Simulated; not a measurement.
# NBrSr2, PBE with spin-orbit coupling: a self-consistent calculation at fixed positions

Program: an electronic-structure code (development build), plane waves with its own PAW datasets. The cell is a known structure type with other elements put in, at an estimated volume, with no exact symmetry. It was generated, and needn't be a real material.

## Input

Lengths are in Å, energies in eV and positions fractional. Keys for the starting density, mixing and convergence are left out.

```yaml
crystal:
  lattice:
    - [2.00559906, 3.45810854, 0.04470314]
    - [-2.01542112, 3.46377933, 0.06658571]
    - [-0.03592561, -2.19219637, 7.14293012]
  atoms:
    - { symbol: "N", position: [0.480044, 0.496532, 0.491956] }
    - { symbol: Br, position: [0.988073, 0.013797, 0.014191] }
    - { symbol: Sr, position: [0.205064, 0.249588, 0.694277] }
    - { symbol: Sr, position: [0.772619, 0.777276, 0.308433] }
kpoints:
  mp_grid: { grid: [5, 5, 3], shift: [0.5, 0.5, 0.0] }
magnetization:
  noncollinear: true
  spin_orbit: true
scf:
  occupations: { method: fermi_dirac }
hamiltonian:
  pseudopotentials: { kind: paw_fr }
  xc: pbe
basis:
  ecutwfc: 420
```

## Result

- Free energy: -10262.2131 eV per cell, -2565.5533 eV per atom (its zero depends on the PAW datasets)
- Energy extrapolated to zero smearing: -10262.2130 eV per cell
- Valence electrons: 32
- k-points at the start of the run: 38
- Spin: spinor wavefunctions, with every site's spin moment under 0.01 μB

Electrons near each atom are the smooth valence density's integral over a sphere (radii in Å: N 1.02, Br 1.40, Sr 1.40). The spheres may overlap, only waves up to 11 Å⁻¹ are summed, and the values aren't ionic charges.

| Atom | Electrons |
|---|---|
| N 1 | 4.62 |
| Br 2 | 6.16 |
| Sr 3 | 8.07 |
| Sr 4 | 8.11 |

Long-wave Fourier components of the smooth valence density, as the integral over the cell of the density times exp(-iG·r), in electrons:

| h k l | d, Å | Re | Im |
|---|---|---|---|
| 0 0 1 | 7.177 | -4.91 | -0.76 |
| 0 0 2 | 3.588 | -0.62 | -0.13 |
| 0 1 0 | 3.450 | 0.54 | -0.47 |
| 1 0 0 | 3.432 | 1.88 | -0.06 |
| 1 1 -1 | 3.399 | 0.21 | -0.13 |
| 1 1 0 | 3.325 | -2.70 | 0.67 |
| 1 0 -1 | 3.298 | -3.03 | 0.04 |
| 0 1 -1 | 3.287 | -2.71 | 0.65 |
| 0 1 1 | 2.957 | 14.6 | -1.01 |
| 1 0 1 | 2.927 | 13.8 | 1.04 |
| 1 1 -2 | 2.869 | 14.1 | 0.64 |
| 1 1 1 | 2.740 | 4.33 | -0.96 |
| 1 0 -2 | 2.694 | 2.99 | 0.83 |
| 0 1 -2 | 2.674 | 3.86 | 0.13 |

This state isn't known to be the ground state.
